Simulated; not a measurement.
# RuCs2Cl6, a composed functional: a self-consistent calculation at fixed positions

Program: an electronic-structure code (development build), plane waves with its own PAW datasets. The cell is a known structure type with other elements put in, at an estimated volume. It was generated, and needn't be a real material.

## Input

Lengths are in Å, energies in eV and positions fractional. Keys for the starting density, mixing and convergence are left out.

```yaml
crystal:
  lattice:
    - [0.0, 5.051544, 5.051544]
    - [5.051544, 0.0, 5.051544]
    - [5.051544, 5.051544, 0.0]
  atoms:
    - { symbol: Ru, position: [0.0, 0.0, 0.0] }
    - { symbol: Cs, position: [0.25, 0.25, 0.25] }
    - { symbol: Cs, position: [0.75, 0.75, 0.75] }
    - { symbol: Cl, position: [0.76, 0.24, 0.24] }
    - { symbol: Cl, position: [0.24, 0.76, 0.24] }
    - { symbol: Cl, position: [0.24, 0.76, 0.76] }
    - { symbol: Cl, position: [0.76, 0.24, 0.76] }
    - { symbol: Cl, position: [0.24, 0.24, 0.76] }
    - { symbol: Cl, position: [0.76, 0.76, 0.24] }
kpoints:
  mp_grid: { grid: [3, 3, 3], shift: [0.0, 0.0, 0.0] }
magnetization:
  spin_polarized: false
scf:
  occupations: { method: fermi_dirac, width: 0.0863 }
  lower_state_search: "off"
hamiltonian:
  pseudopotentials: { kind: paw }
  xc: { exchange: r2scan, correlation: pbe }
basis:
  ecutwfc: 500
```

## Result

- Free energy: -23775.9494 eV per cell, -2641.7722 eV per atom (its zero depends on the PAW datasets)
- Energy extrapolated to zero smearing: -23775.8094 eV per cell
- Valence electrons: 76
- k-points at the start of the run: 4
- Spin: not polarised

Electrons near each atom are the smooth valence density's integral over a sphere (radii in Å: Ru 1.40, Cs 1.40, Cl 1.28). The spheres may overlap, only waves up to 11 Å⁻¹ are summed, and the values aren't ionic charges.

| Atom | Electrons |
|---|---|
| Ru 1 | 14.80 |
| Cs 2 | 6.70 |
| Cs 3 | 6.70 |
| Cl 4 | 6.21 |
| Cl 5 | 6.21 |
| Cl 6 | 6.21 |
| Cl 7 | 6.21 |
| Cl 8 | 6.21 |
| Cl 9 | 6.21 |

Long-wave Fourier components of the smooth valence density, as its integral over the cell times exp(-iG·r), in electrons:

| h k l | d, Å | Re | Im |
|---|---|---|---|
| 0 0 1 | 5.833 | 15.8 | 0.00 |
| 0 1 0 | 5.833 | 15.8 | 0.00 |
| 1 0 0 | 5.833 | 15.8 | 0.00 |
| 1 1 1 | 5.833 | 15.8 | 0.00 |
| 0 1 1 | 5.051 | 12.4 | 0.00 |
| 1 0 1 | 5.051 | 12.4 | 0.00 |
| 1 1 0 | 5.051 | 12.4 | 0.00 |
| 1 2 1 | 3.572 | 10.3 | 0.00 |
| 2 1 1 | 3.572 | 10.3 | 0.00 |
| 0 1 -1 | 3.572 | 10.3 | 0.00 |
| 1 0 -1 | 3.572 | 10.3 | 0.00 |
| 1 1 2 | 3.572 | 10.3 | 0.00 |
| 1 -1 0 | 3.572 | 10.3 | 0.00 |
| 0 1 2 | 3.046 | 9.13 | 0.00 |

This state isn't known to be the ground state.
